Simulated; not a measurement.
# In4Se4, PBE: a self-consistent calculation at fixed positions

Program: an electronic-structure code (development build), plane waves with its own PAW datasets. The cell is strained, with displaced atoms. It was generated, and needn't be a real material.

## Input

Lengths are in Å, energies in eV and positions fractional. Keys for the starting density, mixing and convergence are left out.

```yaml
crystal:
  lattice:
    - [2.109539, 3.623044, 0.12956]
    - [-2.08451, 3.608594, 0.162451]
    - [-0.137493, 0.704758, 17.161858]
  atoms:
    - { symbol: In, position: [0.320812, 0.35143, 0.159319] }
    - { symbol: In, position: [0.673018, 0.667662, 0.657358] }
    - { symbol: In, position: [0.322825, 0.334742, 0.344186] }
    - { symbol: In, position: [0.659272, 0.661989, 0.843221] }
    - { symbol: Se, position: [0.329182, 0.330854, 0.599241] }
    - { symbol: Se, position: [0.679242, 0.658489, 0.097129] }
    - { symbol: Se, position: [0.332815, 0.329721, 0.899483] }
    - { symbol: Se, position: [0.680099, 0.644462, 0.397418] }
kpoints:
  mp_grid: { grid: [5, 5, 1], shift: [0.0, 0.0, 0.5] }
magnetization:
  spin_polarized: false
scf:
  occupations: { method: methfessel_paxton, width: 0.0253 }
  lower_state_search: "off"
hamiltonian:
  pseudopotentials: { kind: paw }
  xc: pbe
basis:
  ecutwfc: 420
```

## Result

- Free energy: -44270.6687 eV per cell, -5533.8336 eV per atom (its zero depends on the PAW datasets)
- Energy extrapolated to zero smearing: -44270.6687 eV per cell
- Valence electrons: 116
- k-points at the start of the run: 13
- Spin: not polarised

Electrons near each atom are the smooth valence density's integral over a sphere (radii in Å: In 1.40, Se 1.40). The spheres may overlap, only waves up to 11 Å⁻¹ are summed, and the values aren't ionic charges.

| Atom | Electrons |
|---|---|
| In 1 | 11.43 |
| In 2 | 11.46 |
| In 3 | 11.49 |
| In 4 | 11.47 |
| Se 5 | 15.07 |
| Se 6 | 15.04 |
| Se 7 | 15.08 |
| Se 8 | 15.10 |

Long-wave Fourier components of the smooth valence density, as its integral over the cell times exp(-iG·r), in electrons:

| h k l | d, Å | Re | Im |
|---|---|---|---|
| 0 0 1 | 17.118 | 0.05 | -0.04 |
| 0 0 2 | 8.559 | -0.05 | 0.61 |
| 0 0 3 | 5.706 | 0.95 | 0.23 |
| 0 0 4 | 4.279 | -67.9 | -1.12 |
| 1 0 0 | 3.638 | -38.8 | 0.14 |
| 0 1 0 | 3.613 | -44.4 | -1.06 |
| 1 1 0 | 3.607 | -42.1 | -0.79 |
| 1 1 1 | 3.589 | 0.82 | -0.25 |
| 1 0 1 | 3.578 | -0.74 | -1.50 |
| 0 1 1 | 3.575 | -0.27 | 3.03 |
| 1 0 -1 | 3.539 | -0.41 | 2.06 |
| 0 1 -1 | 3.497 | 0.55 | -0.93 |
| 1 1 -1 | 3.473 | -0.14 | 0.28 |
| 1 1 2 | 3.425 | 0.44 | 0.75 |

This state isn't known to be the ground state.
